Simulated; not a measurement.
# Mn2F6, r2SCAN: a self-consistent calculation at fixed positions

Program: an electronic-structure code (development build), plane waves with its own PAW datasets. The cell is a known structure type with other elements put in, at an estimated volume. It was generated, and needn't be a real material.

## Input

Lengths are in Å, energies in eV and positions fractional. Keys for the starting density, mixing and convergence are left out.

```yaml
crystal:
  lattice:
    - [0.0, 3.91721608, 3.91721608]
    - [3.91721608, 0.0, 3.91721608]
    - [3.91721608, 3.91721608, 0.0]
  atoms:
    - { symbol: Mn, position: [0.0, 0.0, 0.0], spin: 4.0 }
    - { symbol: Mn, position: [0.5, 0.5, 0.5], spin: 4.0 }
    - { symbol: F, position: [0.75, 0.25, 0.25] }
    - { symbol: F, position: [0.25, 0.75, 0.75] }
    - { symbol: F, position: [0.25, 0.75, 0.25] }
    - { symbol: F, position: [0.75, 0.25, 0.75] }
    - { symbol: F, position: [0.25, 0.25, 0.75] }
    - { symbol: F, position: [0.75, 0.75, 0.25] }
kpoints:
  mp_grid: { grid: [4, 4, 4], shift: [0.0, 0.0, 0.0] }
magnetization:
  spin_polarized: true
scf:
  occupations: { method: fermi_dirac, width: 0.028 }
hamiltonian:
  pseudopotentials: { kind: paw }
  xc: r2scan
basis:
  ecutwfc: 500
```

## Result

- Free energy: -12671.6316 eV per cell, -1583.9539 eV per atom (its zero depends on the PAW datasets)
- Energy extrapolated to zero smearing: -12671.6250 eV per cell
- Valence electrons: 72
- k-points at the start of the run: 8
- Spin: collinear
- Total spin moment of the cell: about 8.0 μB

Electrons near each atom are the smooth valence density's integral over a sphere (radii in Å: Mn 1.40, F 0.96). The spheres may overlap, only waves up to 11 Å⁻¹ are summed, and the values aren't ionic charges. The spin moments are the program's own, from other spheres that don't overlap.

| Atom | Electrons | Spin moment, μB |
|---|---|---|
| Mn 1 | 14.69 | 3.46 |
| Mn 2 | 14.69 | 3.46 |
| F 3 | 6.74 | 0.02 |
| F 4 | 6.74 | 0.02 |
| F 5 | 6.74 | 0.02 |
| F 6 | 6.74 | 0.02 |
| F 7 | 6.74 | 0.02 |
| F 8 | 6.74 | 0.02 |

Long-wave Fourier components of the smooth valence density, as the integral over the cell of the density times exp(-iG·r), in electrons:

| h k l | d, Å | Re | Im |
|---|---|---|---|
| 0 1 1 | 3.917 | 35.1 | 0.00 |
| 1 0 1 | 3.917 | 35.1 | 0.00 |
| 1 1 0 | 3.917 | 35.1 | 0.00 |
| 1 1 2 | 2.770 | 8.78 | 0.00 |
| 1 2 1 | 2.770 | 8.78 | 0.00 |
| 1 -1 0 | 2.770 | 8.78 | 0.00 |
| 2 1 1 | 2.770 | 8.78 | 0.00 |
| 0 1 -1 | 2.770 | 8.78 | 0.00 |
| 1 0 -1 | 2.770 | 8.78 | 0.00 |
| 0 0 2 | 2.262 | -10.3 | 0.00 |
| 0 2 0 | 2.262 | -10.3 | 0.00 |
| 2 0 0 | 2.262 | -10.3 | 0.00 |
| 2 2 2 | 2.262 | -10.3 | 0.00 |
| 0 2 2 | 1.959 | 38.2 | 0.00 |

This state isn't known to be the ground state.
